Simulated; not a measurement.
# Li2SnCu, PBE: a self-consistent calculation at fixed positions

Program: an electronic-structure code (development build), plane waves with its own PAW datasets. The cell is strained, with displaced atoms. It was generated, and needn't be a real material.

## Input

Lengths are in Å, energies in eV and positions fractional. Keys for the starting density, mixing and convergence are left out.

```yaml
crystal:
  lattice:
    - [-0.005295, 3.147765, 3.149937]
    - [3.141711, 0.001185, 3.143458]
    - [3.148051, 3.147627, -0.005156]
  atoms:
    - { symbol: Li, position: [0.498789, 0.509329, 0.510134] }
    - { symbol: Sn, position: [0.032859, 0.991818, 0.944065] }
    - { symbol: Cu, position: [0.791149, 0.74313, 0.773319] }
    - { symbol: Li, position: [0.180352, 0.286235, 0.270781] }
kpoints:
  mp_grid: { grid: [5, 5, 5], shift: [0.0, 0.0, 0.0] }
magnetization:
  spin_polarized: false
scf:
  occupations: { method: fermi_dirac }
  lower_state_search: "off"
hamiltonian:
  pseudopotentials: { kind: paw }
  xc: pbe
basis:
  ecutwfc: 420
```

## Result

- Free energy: -13059.6569 eV per cell, -3264.9142 eV per atom (its zero depends on the PAW datasets)
- Energy extrapolated to zero smearing: -13059.6396 eV per cell
- Valence electrons: 39
- k-points at the start of the run: 63
- Spin: not polarised

Electrons near each atom are the smooth valence density's integral over a sphere (radii in Å: Li 1.40, Sn 1.40, Cu 1.40). The spheres may overlap, only waves up to 11 Å⁻¹ are summed, and the values aren't ionic charges.

| Atom | Electrons |
|---|---|
| Li 1 | 2.79 |
| Sn 2 | 12.41 |
| Cu 3 | 18.56 |
| Li 4 | 2.93 |

Long-wave Fourier components of the smooth valence density, as the integral over the cell of the density times exp(-iG·r), in electrons:

| h k l | d, Å | Re | Im |
|---|---|---|---|
| 1 0 0 | 3.639 | 12.1 | 11.4 |
| 0 0 1 | 3.639 | 8.85 | 16.9 |
| 1 1 1 | 3.631 | 1.48 | -10.6 |
| 0 1 0 | 3.630 | 6.23 | 14.3 |
| 1 1 0 | 3.149 | -6.10 | 1.38 |
| 0 1 1 | 3.147 | -6.87 | 5.33 |
| 1 0 1 | 3.147 | -5.17 | 6.42 |
| 1 0 -1 | 2.230 | 20.1 | -3.58 |
| 2 1 1 | 2.227 | 18.8 | -6.58 |
| 1 1 2 | 2.226 | 18.8 | -3.26 |
| 0 1 -1 | 2.226 | 20.8 | 0.42 |
| 1 -1 0 | 2.225 | 20.2 | -4.09 |
| 1 2 1 | 2.222 | 20.4 | -2.91 |
| 2 1 0 | 1.901 | -2.78 | -10.2 |

This state isn't known to be the ground state.
